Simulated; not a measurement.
# Se6In4, r2SCAN: a self-consistent calculation at fixed positions

Program: an electronic-structure code (development build), plane waves with its own PAW datasets. The cell is a known structure type with other elements put in, then strained and with its atoms displaced. It was generated, and needn't be a real material.

## Input

Lengths are in Å, energies in eV and positions fractional. Keys for the starting density, mixing and convergence are left out.

```yaml
crystal:
  lattice:
    - [-0.095257, 7.060235, -0.161723]
    - [6.245364, -3.612778, -0.009706]
    - [4.109833, 0.097101, -6.915823]
  atoms:
    - { symbol: Se, position: [0.744486, 0.326016, 0.012653] }
    - { symbol: Se, position: [0.575324, 0.350228, 0.545429] }
    - { symbol: Se, position: [0.050599, 0.034518, 0.004081] }
    - { symbol: Se, position: [0.941365, 0.016189, 0.480763] }
    - { symbol: Se, position: [0.336936, 0.613009, 0.044241] }
    - { symbol: Se, position: [0.296088, 0.675756, 0.510881] }
    - { symbol: In, position: [0.515193, 0.112661, 0.871296] }
    - { symbol: In, position: [0.673464, 0.117096, 0.355079] }
    - { symbol: In, position: [0.160804, 0.432976, 0.848799] }
    - { symbol: In, position: [0.327741, 0.439522, 0.351768] }
kpoints:
  mp_grid: { grid: [3, 4, 3], shift: [0.0, 0.0, 0.0] }
magnetization:
  spin_polarized: false
scf:
  occupations: { method: fermi_dirac }
  lower_state_search: "off"
hamiltonian:
  pseudopotentials: { kind: paw }
  xc: r2scan
basis:
  ecutwfc: 500
```

## Result

- Free energy: -55317.3000 eV per cell, -5531.7300 eV per atom (its zero depends on the PAW datasets)
- Energy extrapolated to zero smearing: -55317.2914 eV per cell
- Valence electrons: 148
- k-points at the start of the run: 19
- Spin: not polarised

Electrons near each atom are the smooth valence density's integral over a sphere (radii in Å: Se 1.40, In 1.40). The spheres may overlap, only waves up to 11 Å⁻¹ are summed, and the values aren't ionic charges.

| Atom | Electrons |
|---|---|
| Se 1 | 15.34 |
| Se 2 | 15.22 |
| Se 3 | 15.18 |
| Se 4 | 15.09 |
| Se 5 | 15.41 |
| Se 6 | 15.29 |
| In 7 | 11.62 |
| In 8 | 11.57 |
| In 9 | 11.88 |
| In 10 | 11.74 |

Long-wave Fourier components of the smooth valence density, as its integral over the cell times exp(-iG·r), in electrons:

| h k l | d, Å | Re | Im |
|---|---|---|---|
| 0 0 1 | 6.850 | 0.86 | -2.81 |
| 1 -1 0 | 5.994 | -7.95 | 23.2 |
| 0 1 1 | 5.953 | 1.83 | -9.38 |
| 1 0 0 | 5.743 | -12.5 | -12.5 |
| 1 0 1 | 5.326 | 14.6 | -3.39 |
| 0 1 0 | 5.277 | -7.20 | -28.5 |
| 1 -1 -1 | 5.232 | -21.4 | 4.25 |
| 1 -1 1 | 4.024 | 1.26 | -7.10 |
| 0 1 2 | 3.979 | 19.2 | 9.16 |
| 1 0 -1 | 3.834 | 6.34 | -4.39 |
| 1 -2 -1 | 3.607 | 4.85 | -46.4 |
| 2 -1 0 | 3.526 | 67.3 | -0.27 |
| 1 1 1 | 3.523 | -7.27 | -35.6 |
| 1 0 2 | 3.475 | 7.44 | -0.46 |

This state isn't known to be the ground state.
